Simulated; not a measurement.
# S6La6B2, PBE: a self-consistent calculation at fixed positions

Program: an electronic-structure code (development build), plane waves with its own PAW datasets. The cell is a known structure type with other elements put in, at an estimated volume. It was generated, and needn't be a real material.

## Input

Lengths are in Å, energies in eV and positions fractional. Keys for the starting density, mixing and convergence are left out.

```yaml
crystal:
  lattice:
    - [5.40604, 0.0, 0.0]
    - [0.0, 9.842365, 0.0]
    - [-0.882041, 0.0, 6.619373]
  atoms:
    - { symbol: S, position: [0.6911, 0.25, 0.4512] }
    - { symbol: S, position: [0.3089, 0.75, 0.5488] }
    - { symbol: S, position: [0.2496, 0.0821, 0.1689] }
    - { symbol: S, position: [0.7504, 0.5821, 0.8311] }
    - { symbol: S, position: [0.7504, 0.9179, 0.8311] }
    - { symbol: S, position: [0.2496, 0.4179, 0.1689] }
    - { symbol: La, position: [0.7322, 0.5582, 0.3327] }
    - { symbol: La, position: [0.2678, 0.0582, 0.6673] }
    - { symbol: La, position: [0.2678, 0.4418, 0.6673] }
    - { symbol: La, position: [0.7322, 0.9418, 0.3327] }
    - { symbol: La, position: [0.8088, 0.25, 0.981] }
    - { symbol: La, position: [0.1912, 0.75, 0.019] }
    - { symbol: B, position: [0.399, 0.25, 0.254] }
    - { symbol: B, position: [0.601, 0.75, 0.746] }
kpoints:
  mp_grid: { grid: [4, 2, 3], shift: [0.0, 0.0, 0.5] }
magnetization:
  spin_polarized: false
scf:
  occupations: { method: fermi_dirac }
  lower_state_search: "off"
hamiltonian:
  pseudopotentials: { kind: paw }
  xc: pbe
basis:
  ecutwfc: 420
```

## Result

- Free energy: -43236.5890 eV per cell, -3088.3278 eV per atom (its zero depends on the PAW datasets)
- Energy extrapolated to zero smearing: -43236.3442 eV per cell
- Valence electrons: 108
- k-points at the start of the run: 14
- Spin: not polarised

Electrons near each atom are the smooth valence density's integral over a sphere (radii in Å: S 1.32, La 1.40, B 1.15). The spheres may overlap, only waves up to 11 Å⁻¹ are summed, and the values aren't ionic charges.

| Atom | Electrons |
|---|---|
| S 1 | 5.38 |
| S 2 | 5.38 |
| S 3 | 5.44 |
| S 4 | 5.44 |
| S 5 | 5.44 |
| S 6 | 5.44 |
| La 7 | 8.23 |
| La 8 | 8.23 |
| La 9 | 8.23 |
| La 10 | 8.23 |
| La 11 | 8.21 |
| La 12 | 8.21 |
| B 13 | 3.08 |
| B 14 | 3.08 |

Long-wave Fourier components of the smooth valence density, as its integral over the cell times exp(-iG·r), in electrons:

| h k l | d, Å | Re | Im |
|---|---|---|---|
| 0 0 1 | 6.619 | 0.06 | 0.00 |
| 0 1 1 | 5.493 | -4.05 | 0.00 |
| 0 1 -1 | 5.493 | 4.05 | 0.00 |
| 1 0 0 | 5.359 | -5.01 | 0.00 |
| 0 2 0 | 4.921 | 2.68 | 0.00 |
| 1 1 0 | 4.706 | -0.05 | 0.00 |
| 1 -1 0 | 4.706 | 0.05 | 0.00 |
| 1 0 -1 | 4.463 | 2.26 | 0.00 |
| 1 1 -1 | 4.065 | 1.28 | 0.00 |
| 1 -1 -1 | 4.065 | -1.28 | 0.00 |
| 0 2 1 | 3.949 | -9.49 | 0.00 |
| 0 2 -1 | 3.949 | -9.49 | 0.00 |
| 1 0 1 | 3.920 | 13.9 | 0.00 |
| 1 1 1 | 3.641 | 7.22 | 0.00 |

This state isn't known to be the ground state.
